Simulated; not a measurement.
# ZnB2O5Ag, r2SCAN: a self-consistent calculation at fixed positions

Program: an electronic-structure code (development build), plane waves with its own PAW datasets. The cell is a known structure type with other elements put in, at an estimated volume. It was generated, and needn't be a real material.

## Input

Lengths are in Å, energies in eV and positions fractional. Keys for the starting density, mixing and convergence are left out.

```yaml
crystal:
  lattice:
    - [3.051526, 4.312604, 0.0]
    - [3.051526, -4.312604, 0.0]
    - [0.399715, 0.0, -3.715681]
  atoms:
    - { symbol: Zn, position: [0.0, 0.0, 0.0] }
    - { symbol: B, position: [0.4879, 0.8705, 0.6] }
    - { symbol: B, position: [0.1295, 0.5121, 0.4] }
    - { symbol: O, position: [0.238, 0.762, 0.5] }
    - { symbol: O, position: [0.5411, 0.0853, 0.757] }
    - { symbol: O, position: [0.9147, 0.4589, 0.243] }
    - { symbol: O, position: [0.6666, 0.7608, 0.535] }
    - { symbol: O, position: [0.2392, 0.3334, 0.465] }
    - { symbol: Ag, position: [0.5898, 0.4102, 0.5] }
kpoints:
  mp_grid: { grid: [4, 4, 5], shift: [0.5, 0.5, 0.5] }
magnetization:
  spin_polarized: false
scf:
  occupations: { method: fermi_dirac }
  lower_state_search: "off"
hamiltonian:
  pseudopotentials: { kind: paw }
  xc: r2scan
basis:
  ecutwfc: 500
```

## Result

- Free energy: -14081.2545 eV per cell, -1564.5838 eV per atom (its zero depends on the PAW datasets)
- Energy extrapolated to zero smearing: -14081.2048 eV per cell
- Valence electrons: 67
- k-points at the start of the run: 26
- Spin: not polarised

Electrons near each atom are the smooth valence density's integral over a sphere (radii in Å: Zn 1.40, B 1.15, O 0.95, Ag 1.40). The spheres may overlap, only waves up to 11 Å⁻¹ are summed, and the values aren't ionic charges.

| Atom | Electrons |
|---|---|
| Zn 1 | 10.58 |
| B 2 | 6.51 |
| B 3 | 6.51 |
| O 4 | 6.16 |
| O 5 | 6.06 |
| O 6 | 6.06 |
| O 7 | 6.09 |
| O 8 | 6.09 |
| Ag 9 | 19.80 |

Long-wave Fourier components of the smooth valence density, as its integral over the cell times exp(-iG·r), in electrons:

| h k l | d, Å | Re | Im |
|---|---|---|---|
| 0 1 0 | 4.963 | -6.43 | -4.98 |
| 1 0 0 | 4.963 | -6.43 | 4.98 |
| 1 -1 0 | 4.313 | 6.86 | -9.14 |
| 0 0 1 | 3.716 | -21.9 | 0.00 |
| 0 1 1 | 3.108 | 20.0 | 10.9 |
| 1 0 1 | 3.108 | 20.0 | -10.9 |
| 1 1 0 | 3.034 | 9.50 | 0.00 |
| 0 1 -1 | 2.857 | 21.2 | -9.13 |
| 1 0 -1 | 2.857 | 21.2 | 9.13 |
| 1 -1 1 | 2.815 | 1.14 | 5.34 |
| 1 -1 -1 | 2.815 | 1.14 | 5.34 |
| 1 -2 0 | 2.598 | 8.95 | 11.1 |
| 2 -1 0 | 2.598 | 8.95 | 11.1 |
| 1 1 1 | 2.484 | -3.76 | 0.00 |

This state isn't known to be the ground state.
